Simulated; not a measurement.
# Cd3Tm, PBE: a self-consistent calculation at fixed positions

Program: an electronic-structure code (development build), plane waves with its own PAW datasets. The cell is a known structure type with other elements put in, at an estimated volume. It was generated, and needn't be a real material.

## Input

Lengths are in Å, energies in eV and positions fractional. Keys for the starting density, mixing and convergence are left out.

```yaml
crystal:
  lattice:
    - [4.437496, 0.0, 0.0]
    - [0.0, 4.437496, 0.0]
    - [0.0, 0.0, 4.437496]
  atoms:
    - { symbol: Cd, position: [0.0, 0.5, 0.5] }
    - { symbol: Cd, position: [0.5, 0.0, 0.5] }
    - { symbol: Cd, position: [0.5, 0.5, 0.0] }
    - { symbol: Tm, position: [0.0, 0.0, 0.0] }
kpoints:
  mp_grid: { grid: [4, 4, 4], shift: [0.5, 0.5, 0.5] }
magnetization:
  spin_polarized: false
scf:
  occupations: { method: gaussian, width: 0.1597 }
  lower_state_search: "off"
hamiltonian:
  pseudopotentials: { kind: paw }
  xc: pbe
basis:
  ecutwfc: 420
```

## Result

- Free energy: -37675.3437 eV per cell, -9418.8359 eV per atom (its zero depends on the PAW datasets)
- Energy extrapolated to zero smearing: -37675.2322 eV per cell
- Valence electrons: 83
- k-points at the start of the run: 4
- Spin: not polarised

Electrons near each atom are the smooth valence density's integral over a sphere (radii in Å: Cd 1.40, Tm 1.40). The spheres may overlap, only waves up to 11 Å⁻¹ are summed, and the values aren't ionic charges.

| Atom | Electrons |
|---|---|
| Cd 1 | 18.89 |
| Cd 2 | 18.89 |
| Cd 3 | 18.89 |
| Tm 4 | 20.90 |

Long-wave Fourier components of the smooth valence density, as the integral over the cell of the density times exp(-iG·r), in electrons:

| h k l | d, Å | Re | Im |
|---|---|---|---|
| 0 0 1 | 4.438 | 2.41 | 0.00 |
| 0 1 0 | 4.438 | 2.41 | 0.00 |
| 1 0 0 | 4.438 | 2.41 | 0.00 |
| 0 1 1 | 3.138 | 2.28 | 0.00 |
| 0 1 -1 | 3.138 | 2.28 | 0.00 |
| 1 0 1 | 3.138 | 2.28 | 0.00 |
| 1 0 -1 | 3.138 | 2.28 | 0.00 |
| 1 1 0 | 3.138 | 2.28 | 0.00 |
| 1 -1 0 | 3.138 | 2.28 | 0.00 |
| 1 1 1 | 2.562 | 50.0 | 0.00 |
| 1 1 -1 | 2.562 | 50.0 | 0.00 |
| 1 -1 1 | 2.562 | 50.0 | 0.00 |
| 1 -1 -1 | 2.562 | 50.0 | 0.00 |
| 0 0 2 | 2.219 | 43.9 | 0.00 |

This state isn't known to be the ground state. Spin polarisation was switched off, and a magnetic state may lie much lower.
